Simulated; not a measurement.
# PdMn, r2SCAN: a self-consistent calculation at fixed positions

Program: an electronic-structure code (development build), plane waves with its own PAW datasets. The cell is a known structure type with other elements put in, at an estimated volume. It was generated, and needn't be a real material.

## Input

Lengths are in Å, energies in eV and positions fractional. Keys for the starting density, mixing and convergence are left out.

```yaml
crystal:
  lattice:
    - [3.037003, 0.0, 0.0]
    - [0.0, 3.037003, 0.0]
    - [0.0, 0.0, 3.037003]
  atoms:
    - { symbol: Pd, position: [0.5, 0.5, 0.5] }
    - { symbol: Mn, position: [0.0, 0.0, 0.0] }
kpoints:
  mp_grid: { grid: [6, 6, 6], shift: [0.5, 0.5, 0.5] }
magnetization:
  spin_polarized: false
scf:
  occupations: { method: fermi_dirac }
  lower_state_search: "off"
hamiltonian:
  pseudopotentials: { kind: paw }
  xc: r2scan
basis:
  ecutwfc: 500
```

## Result

- Free energy: -10887.9885 eV per cell, -5443.9943 eV per atom (its zero depends on the PAW datasets)
- Energy extrapolated to zero smearing: -10887.8950 eV per cell
- Valence electrons: 33
- k-points at the start of the run: 10
- Spin: not polarised

Electrons near each atom are the smooth valence density's integral over a sphere (radii in Å: Pd 1.40, Mn 1.40). The spheres may overlap, only waves up to 11 Å⁻¹ are summed, and the values aren't ionic charges.

| Atom | Electrons |
|---|---|
| Pd 1 | 17.48 |
| Mn 2 | 14.46 |

Long-wave Fourier components of the smooth valence density, as its integral over the cell times exp(-iG·r), in electrons:

| h k l | d, Å | Re | Im |
|---|---|---|---|
| 0 0 1 | 3.037 | -1.30 | 0.00 |
| 0 1 0 | 3.037 | -1.30 | 0.00 |
| 1 0 0 | 3.037 | -1.30 | 0.00 |
| 0 1 1 | 2.147 | 16.2 | 0.00 |
| 0 1 -1 | 2.147 | 16.2 | 0.00 |
| 1 0 1 | 2.147 | 16.2 | 0.00 |
| 1 0 -1 | 2.147 | 16.2 | 0.00 |
| 1 1 0 | 2.147 | 16.2 | 0.00 |
| 1 -1 0 | 2.147 | 16.2 | 0.00 |
| 1 1 1 | 1.753 | 0.56 | 0.00 |
| 1 1 -1 | 1.753 | 0.56 | 0.00 |
| 1 -1 1 | 1.753 | 0.56 | 0.00 |
| 1 -1 -1 | 1.753 | 0.56 | 0.00 |
| 0 0 2 | 1.518 | 9.67 | 0.00 |

This state isn't known to be the ground state.
